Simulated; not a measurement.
# Ag2W2O8, PBE: a self-consistent calculation at fixed positions

Program: an electronic-structure code (development build), plane waves with its own PAW datasets. The cell is a known structure type with other elements put in, at an estimated volume. It was generated, and needn't be a real material.

## Input

Lengths are in Å, energies in eV and positions fractional. Keys for the starting density, mixing and convergence are left out.

```yaml
crystal:
  lattice:
    - [4.746832, 0.0, 0.0]
    - [0.0, 5.746144, 0.0]
    - [-0.081015, 0.0, 4.990948]
  atoms:
    - { symbol: Ag, position: [0.5, 0.675, 0.25] }
    - { symbol: Ag, position: [0.5, 0.325, 0.75] }
    - { symbol: W, position: [0.0, 0.1818, 0.25] }
    - { symbol: W, position: [0.0, 0.8182, 0.75] }
    - { symbol: O, position: [0.22, 0.106, 0.935] }
    - { symbol: O, position: [0.78, 0.106, 0.565] }
    - { symbol: O, position: [0.78, 0.894, 0.065] }
    - { symbol: O, position: [0.22, 0.894, 0.435] }
    - { symbol: O, position: [0.255, 0.377, 0.401] }
    - { symbol: O, position: [0.745, 0.377, 0.099] }
    - { symbol: O, position: [0.745, 0.623, 0.599] }
    - { symbol: O, position: [0.255, 0.623, 0.901] }
kpoints:
  mp_grid: { grid: [4, 3, 4], shift: [0.5, 0.0, 0.5] }
magnetization:
  spin_polarized: false
scf:
  occupations: { method: fermi_dirac }
  lower_state_search: "off"
hamiltonian:
  pseudopotentials: { kind: paw }
  xc: pbe
basis:
  ecutwfc: 420
```

## Result

- Free energy: -40485.9789 eV per cell, -3373.8316 eV per atom (its zero depends on the PAW datasets)
- Energy extrapolated to zero smearing: -40485.8821 eV per cell
- Valence electrons: 114
- k-points at the start of the run: 16
- Spin: not polarised

Electrons near each atom are the smooth valence density's integral over a sphere (radii in Å: Ag 1.40, W 1.40, O 0.95). The spheres may overlap, only waves up to 11 Å⁻¹ are summed, and the values aren't ionic charges.

| Atom | Electrons |
|---|---|
| Ag 1 | 18.36 |
| Ag 2 | 18.36 |
| W 3 | 13.44 |
| W 4 | 13.44 |
| O 5 | 5.75 |
| O 6 | 5.75 |
| O 7 | 5.75 |
| O 8 | 5.75 |
| O 9 | 5.77 |
| O 10 | 5.77 |
| O 11 | 5.77 |
| O 12 | 5.77 |

Long-wave Fourier components of the smooth valence density, as its integral over the cell times exp(-iG·r), in electrons:

| h k l | d, Å | Re | Im |
|---|---|---|---|
| 0 1 0 | 5.746 | -4.18 | 0.00 |
| 1 0 0 | 4.746 | -7.72 | 0.00 |
| 0 1 1 | 3.768 | 6.37 | 0.00 |
| 0 1 -1 | 3.768 | -6.37 | 0.00 |
| 1 1 0 | 3.659 | 23.2 | 0.00 |
| 1 -1 0 | 3.659 | 23.2 | 0.00 |
| 1 1 -1 | 2.969 | 34.1 | 0.00 |
| 1 -1 -1 | 2.969 | -34.1 | 0.00 |
| 1 1 1 | 2.934 | -33.4 | 0.00 |
| 1 -1 1 | 2.934 | 33.4 | 0.00 |
| 0 2 0 | 2.873 | -18.7 | 0.00 |
| 0 0 2 | 2.495 | -17.4 | 0.00 |
| 0 2 1 | 2.490 | -11.1 | 0.00 |
| 0 2 -1 | 2.490 | 11.1 | 0.00 |

This state isn't known to be the ground state.
